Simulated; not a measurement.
# Cu2Si2Dy2, r2SCAN: a self-consistent calculation at fixed positions

Program: an electronic-structure code (development build), plane waves with its own PAW datasets. The cell is a slab in vacuum. It was generated, and needn't be a real material.

## Input

Lengths are in Å, energies in eV and positions fractional. Keys for the starting density, mixing and convergence are left out.

```yaml
crystal:
  lattice:
    - [4.277701, 0.0, 0.0]
    - [-0.09849, -7.623292, 0.0]
    - [0.0, 0.0, 19.47675854]
  atoms:
    - { symbol: Cu, position: [0.765229, 0.247509, 0.56233902], spin: 1.0 }
    - { symbol: Cu, position: [0.753743, 0.754688, 0.43641759], spin: 1.0 }
    - { symbol: Si, position: [0.778211, 0.747701, 0.56358241] }
    - { symbol: Si, position: [0.76358, 0.248029, 0.43795312] }
    - { symbol: Dy, position: [0.258734, 0.998291, 0.49560175], spin: 5.0 }
    - { symbol: Dy, position: [0.256727, 0.489504, 0.50094166], spin: 5.0 }
kpoints:
  mp_grid: { grid: [4, 3, 1], shift: [0.0, 0.0, 0.0] }
magnetization:
  spin_polarized: true
scf:
  occupations: { method: fermi_dirac, width: 0.1087 }
hamiltonian:
  pseudopotentials: { kind: paw }
  xc: r2scan
efield:
  axis: 3
  dipole_correction: true
basis:
  ecutwfc: 500
```

## Result

- Free energy: -35773.5211 eV per cell, -5962.2535 eV per atom (its zero depends on the PAW datasets)
- Energy extrapolated to zero smearing: -35773.3568 eV per cell
- Valence electrons: 86
- k-points at the start of the run: 7
- Spin: collinear
- Total spin moment of the cell: about 9.7 μB

Electrons near each atom are the smooth valence density's integral over a sphere (radii in Å: Cu 1.40, Si 1.40, Dy 1.40). The spheres may overlap, only waves up to 11 Å⁻¹ are summed, and the values aren't ionic charges. The spin moments are the program's own, from other spheres that don't overlap.

| Atom | Electrons | Spin moment, μB |
|---|---|---|
| Cu 1 | 18.29 | 0.00 |
| Cu 2 | 18.26 | 0.00 |
| Si 3 | 2.97 | -0.01 |
| Si 4 | 3.05 | -0.01 |
| Dy 5 | 17.70 | 4.69 |
| Dy 6 | 17.69 | 4.69 |

Long-wave Fourier components of the smooth valence density, as the integral over the cell of the density times exp(-iG·r), in electrons:

| h k l | d, Å | Re | Im |
|---|---|---|---|
| 0 0 1 | 19.477 | -81.4 | -0.53 |
| 0 0 2 | 9.738 | 68.6 | 0.98 |
| 0 1 0 | 7.623 | 0.85 | -1.02 |
| 0 1 1 | 7.099 | 10.5 | 0.34 |
| 0 1 -1 | 7.099 | -12.0 | 1.81 |
| 0 0 3 | 6.492 | -51.0 | -1.28 |
| 0 1 2 | 6.003 | -20.1 | 0.19 |
| 0 1 -2 | 6.003 | 21.2 | -2.60 |
| 0 1 3 | 4.943 | 26.5 | -0.58 |
| 0 1 -3 | 4.943 | -27.0 | 3.28 |
| 0 0 4 | 4.869 | 32.2 | 1.42 |
| 1 0 0 | 4.277 | 1.06 | 6.67 |
| 1 0 1 | 4.178 | -1.04 | -3.31 |
| 1 0 -1 | 4.178 | -0.68 | -4.38 |

A later search on this cell and these settings reached a state 1.1 meV per atom lower, so the state above isn't the ground state. An open f shell has many self-consistent states, and a run often ends in a higher one.
